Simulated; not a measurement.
# Sc2Si4, PBE0: a self-consistent calculation at fixed positions

Program: an electronic-structure code (development build), plane waves with its own PAW datasets. The cell is strained, with displaced atoms. It was generated, and needn't be a real material.

## Input

Lengths are in Å, energies in eV and positions fractional. Keys for the starting density, mixing and convergence are left out.

```yaml
crystal:
  lattice:
    - [1.788829, 3.281732, -3.901253]
    - [-1.866713, 3.229409, -0.079683]
    - [2.015012, 3.217739, 3.955795]
  atoms:
    - { symbol: Sc, position: [0.977733, 0.006744, 0.954952] }
    - { symbol: Sc, position: [0.494212, 0.960192, 0.442112] }
    - { symbol: Si, position: [0.412735, 0.354994, 0.966392] }
    - { symbol: Si, position: [0.863552, 0.365876, 0.387243] }
    - { symbol: Si, position: [0.109216, 0.653193, 0.602044] }
    - { symbol: Si, position: [0.600643, 0.706335, 0.07162] }
kpoints:
  mp_grid: { grid: [2, 4, 2], shift: [0, 0, 0] }
magnetization:
  spin_polarized: false
scf:
  occupations: { method: fermi_dirac }
hamiltonian:
  pseudopotentials: { kind: paw }
  xc: pbe0
basis:
  ecutwfc: 420
```

## Result

The hybrid ran on the mesh above. Its free energy and density were then corrected to a 4×6×4 mesh, by adding the change that a PBE run showed between the two meshes.

- Free energy: -6817.2160 eV per cell, -1136.2027 eV per atom (its zero depends on the PAW datasets)
- Valence electrons: 38
- k-points at the start of the run: 12
- Spin: not polarised

Electrons near each atom are the smooth valence density's integral over a sphere (radii in Å: Sc 1.40, Si 1.40). The spheres may overlap, only waves up to 11 Å⁻¹ are summed, and the values aren't ionic charges.

| Atom | Electrons |
|---|---|
| Sc 1 | 9.62 |
| Sc 2 | 9.77 |
| Si 3 | 4.20 |
| Si 4 | 4.07 |
| Si 5 | 3.75 |
| Si 6 | 4.50 |

Long-wave Fourier components of the smooth valence density, as its integral over the cell times exp(-iG·r), in electrons:

| h k l | d, Å | Re | Im |
|---|---|---|---|
| 0 0 1 | 5.130 | 1.08 | -1.46 |
| 1 0 0 | 4.926 | -0.75 | 1.42 |
| 1 0 -1 | 3.923 | 7.24 | -4.13 |
| 1 1 0 | 3.424 | 0.18 | -1.21 |
| 0 1 1 | 3.312 | 0.67 | -2.18 |
| 1 0 1 | 3.271 | 10.4 | 5.76 |
| 1 1 1 | 3.239 | 8.43 | 7.00 |
| 0 1 0 | 3.238 | 10.2 | 1.79 |
| 1 1 -1 | 2.571 | 11.7 | -1.50 |
| 0 0 2 | 2.565 | 9.78 | 6.29 |
| 2 1 0 | 2.519 | 11.9 | 2.80 |
| 0 1 2 | 2.478 | 8.18 | 6.88 |
| 1 0 -2 | 2.464 | 0.52 | 0.91 |
| 2 0 0 | 2.463 | 10.4 | 1.72 |

This state isn't known to be the ground state.
